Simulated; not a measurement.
# Cu2La2Se2O2, r2SCAN: a self-consistent calculation at fixed positions

Program: an electronic-structure code (development build), plane waves with its own PAW datasets. The cell is strained, with displaced atoms. It was generated, and needn't be a real material.

## Input

Lengths are in Å, energies in eV and positions fractional. Keys for the starting density, mixing and convergence are left out.

```yaml
crystal:
  lattice:
    - [4.180347, -0.061529, -0.011322]
    - [-0.061529, 4.138019, 0.008694]
    - [-0.024491, 0.018807, 9.155773]
  atoms:
    - { symbol: Cu, position: [0.24738, 0.739421, 0.488675] }
    - { symbol: Cu, position: [0.719668, 0.296762, 0.496215] }
    - { symbol: La, position: [0.223917, 0.210685, 0.167388] }
    - { symbol: La, position: [0.736515, 0.786088, 0.852419] }
    - { symbol: Se, position: [0.258436, 0.216486, 0.672533] }
    - { symbol: Se, position: [0.682917, 0.747832, 0.337997] }
    - { symbol: O, position: [0.246147, 0.737621, 0.002355] }
    - { symbol: O, position: [0.700111, 0.213837, 0.997947] }
kpoints:
  mp_grid: { grid: [4, 4, 2], shift: [0.0, 0.5, 0.5] }
magnetization:
  spin_polarized: false
scf:
  occupations: { method: fermi_dirac }
  lower_state_search: "off"
hamiltonian:
  pseudopotentials: { kind: paw }
  xc: r2scan
basis:
  ecutwfc: 500
```

## Result

- Free energy: -37896.2635 eV per cell, -4737.0329 eV per atom (its zero depends on the PAW datasets)
- Energy extrapolated to zero smearing: -37896.2635 eV per cell
- Valence electrons: 104
- k-points at the start of the run: 16
- Spin: not polarised

Electrons near each atom are the smooth valence density's integral over a sphere (radii in Å: Cu 1.40, La 1.40, Se 1.40, O 0.95). The spheres may overlap, only waves up to 11 Å⁻¹ are summed, and the values aren't ionic charges.

| Atom | Electrons |
|---|---|
| Cu 1 | 18.49 |
| Cu 2 | 18.43 |
| La 3 | 8.08 |
| La 4 | 8.18 |
| Se 5 | 15.11 |
| Se 6 | 15.23 |
| O 7 | 5.64 |
| O 8 | 5.66 |

Long-wave Fourier components of the smooth valence density, as its integral over the cell times exp(-iG·r), in electrons:

| h k l | d, Å | Re | Im |
|---|---|---|---|
| 0 0 1 | 9.156 | -29.4 | -1.86 |
| 0 0 2 | 4.578 | 25.6 | 4.73 |
| 1 0 0 | 4.179 | -9.90 | -1.64 |
| 0 1 0 | 4.137 | 0.36 | 1.12 |
| 1 0 -1 | 3.809 | -6.15 | -2.15 |
| 1 0 1 | 3.794 | 15.1 | 3.12 |
| 0 1 1 | 3.775 | 20.0 | 1.76 |
| 0 1 -1 | 3.764 | -6.59 | -3.20 |
| 1 0 -2 | 3.095 | 22.9 | 6.90 |
| 1 0 2 | 3.078 | -26.3 | -2.39 |
| 0 1 2 | 3.075 | -34.0 | 0.26 |
| 0 1 -2 | 3.063 | 20.7 | 4.91 |
| 0 0 3 | 3.052 | -5.73 | -4.92 |
| 1 -1 0 | 2.984 | -8.33 | -3.84 |

This state isn't known to be the ground state.
